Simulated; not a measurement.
# Zn4P4Ca2, PBE: a self-consistent calculation at fixed positions

Program: an electronic-structure code (development build), plane waves with its own PAW datasets. The cell is disordered. It was generated, and needn't be a real material.

## Input

Lengths are in Å, energies in eV and positions fractional. Keys for the starting density, mixing and convergence are left out.

```yaml
crystal:
  lattice:
    - [7.04697, -1.072207, 0.708195]
    - [0.584107, 7.302789, -0.350526]
    - [-0.017057, -0.136604, 4.248573]
  atoms:
    - { symbol: Zn, position: [0.503599, 0.095063, 0.649428] }
    - { symbol: Zn, position: [0.308006, 0.668704, 0.596214] }
    - { symbol: Zn, position: [0.081529, 0.856086, 0.276772] }
    - { symbol: Zn, position: [0.455682, 0.858274, 0.103839] }
    - { symbol: P, position: [0.778376, 0.023214, 0.21975] }
    - { symbol: P, position: [0.038149, 0.437966, 0.794516] }
    - { symbol: P, position: [0.907533, 0.539275, 0.332285] }
    - { symbol: P, position: [0.949486, 0.10239, 0.705446] }
    - { symbol: Ca, position: [0.624031, 0.49175, 0.873713] }
    - { symbol: Ca, position: [0.243183, 0.252124, 0.227239] }
kpoints:
  mp_grid: { grid: [3, 3, 4], shift: [0.5, 0.0, 0.0] }
magnetization:
  spin_polarized: false
scf:
  occupations: { method: fermi_dirac }
  lower_state_search: "off"
hamiltonian:
  pseudopotentials: { kind: paw }
  xc: pbe
basis:
  ecutwfc: 420
```

## Result

- Free energy: -19932.4632 eV per cell, -1993.2463 eV per atom (its zero depends on the PAW datasets)
- Energy extrapolated to zero smearing: -19932.3776 eV per cell
- Valence electrons: 88
- k-points at the start of the run: 19
- Spin: not polarised

Electrons near each atom are the smooth valence density's integral over a sphere (radii in Å: Zn 1.40, P 1.39, Ca 1.40). The spheres may overlap, only waves up to 11 Å⁻¹ are summed, and the values aren't ionic charges.

| Atom | Electrons |
|---|---|
| Zn 1 | 11.10 |
| Zn 2 | 11.10 |
| Zn 3 | 11.15 |
| Zn 4 | 11.19 |
| P 5 | 4.33 |
| P 6 | 4.47 |
| P 7 | 4.39 |
| P 8 | 4.35 |
| Ca 9 | 8.43 |
| Ca 10 | 8.47 |

Long-wave Fourier components of the smooth valence density, as its integral over the cell times exp(-iG·r), in electrons:

| h k l | d, Å | Re | Im |
|---|---|---|---|
| 0 1 0 | 7.294 | 8.41 | 8.02 |
| 1 0 0 | 7.111 | -9.66 | -14.5 |
| 1 -1 0 | 5.274 | -12.5 | -1.39 |
| 1 1 0 | 4.927 | 3.08 | -2.92 |
| 0 0 1 | 4.218 | -2.75 | -3.94 |
| 1 0 1 | 3.788 | -11.9 | -5.85 |
| 0 1 -1 | 3.773 | -8.88 | 10.4 |
| 0 2 0 | 3.647 | 1.36 | -0.16 |
| 2 0 0 | 3.555 | 11.3 | -0.73 |
| 0 1 1 | 3.541 | 6.40 | -10.9 |
| 1 -1 1 | 3.511 | 2.48 | -7.86 |
| 1 0 -1 | 3.487 | 3.11 | 20.2 |
| 1 -2 0 | 3.339 | -3.65 | 10.7 |
| 2 -1 0 | 3.285 | 18.8 | -1.77 |

This state isn't known to be the ground state.
